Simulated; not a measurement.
# Be2B, PBEsol: a self-consistent calculation at fixed positions

Program: an electronic-structure code (development build), plane waves with its own PAW datasets. The cell matches entry 9009052 of the Crystallography Open Database, at 0.975 times its volume per atom.

## Input

Lengths are in Å, energies in eV and positions fractional. Keys for the starting density, mixing and convergence are left out.

```yaml
crystal:
  lattice:
    - [0.0, 2.315094, 2.315094]
    - [2.315094, 0.0, 2.315094]
    - [2.315094, 2.315094, 0.0]
  atoms:
    - { symbol: Be, position: [0.25, 0.25, 0.25] }
    - { symbol: Be, position: [0.75, 0.75, 0.75] }
    - { symbol: B, position: [0.0, 0.0, 0.0] }
kpoints:
  mp_grid: { grid: [7, 7, 7], shift: [0.0, 0.0, 0.0] }
magnetization:
  spin_polarized: false
scf:
  occupations: { method: gaussian, width: 0.0319 }
  lower_state_search: "off"
hamiltonian:
  pseudopotentials: { kind: paw }
  xc: pbesol
basis:
  ecutwfc: 420
```

## Result

- Free energy: -333.1671 eV per cell, -111.0557 eV per atom (its zero depends on the PAW datasets)
- Energy extrapolated to zero smearing: -333.1664 eV per cell
- Valence electrons: 7
- k-points at the start of the run: 20
- Spin: not polarised

Electrons near each atom are the smooth valence density's integral over a sphere (radii in Å: Be 1.31, B 1.15). The spheres may overlap, only waves up to 11 Å⁻¹ are summed, and the values aren't ionic charges.

| Atom | Electrons |
|---|---|
| Be 1 | 2.48 |
| Be 2 | 2.48 |
| B 3 | 3.03 |

Long-wave Fourier components of the smooth valence density, as its integral over the cell times exp(-iG·r), in electrons:

| h k l | d, Å | Re | Im |
|---|---|---|---|
| 0 0 1 | 2.673 | 1.16 | 0.00 |
| 0 1 0 | 2.673 | 1.16 | 0.00 |
| 1 0 0 | 2.673 | 1.16 | 0.00 |
| 1 1 1 | 2.673 | 1.16 | 0.00 |
| 0 1 1 | 2.315 | 0.38 | 0.00 |
| 1 0 1 | 2.315 | 0.38 | 0.00 |
| 1 1 0 | 2.315 | 0.38 | 0.00 |
| 0 1 -1 | 1.637 | 0.03 | 0.00 |
| 1 0 -1 | 1.637 | 0.03 | 0.00 |
| 1 1 2 | 1.637 | 0.03 | 0.00 |
| 1 -1 0 | 1.637 | 0.03 | 0.00 |
| 1 2 1 | 1.637 | 0.03 | 0.00 |
| 2 1 1 | 1.637 | 0.03 | 0.00 |
| 1 1 -1 | 1.396 | -0.04 | 0.00 |

This state isn't known to be the ground state.
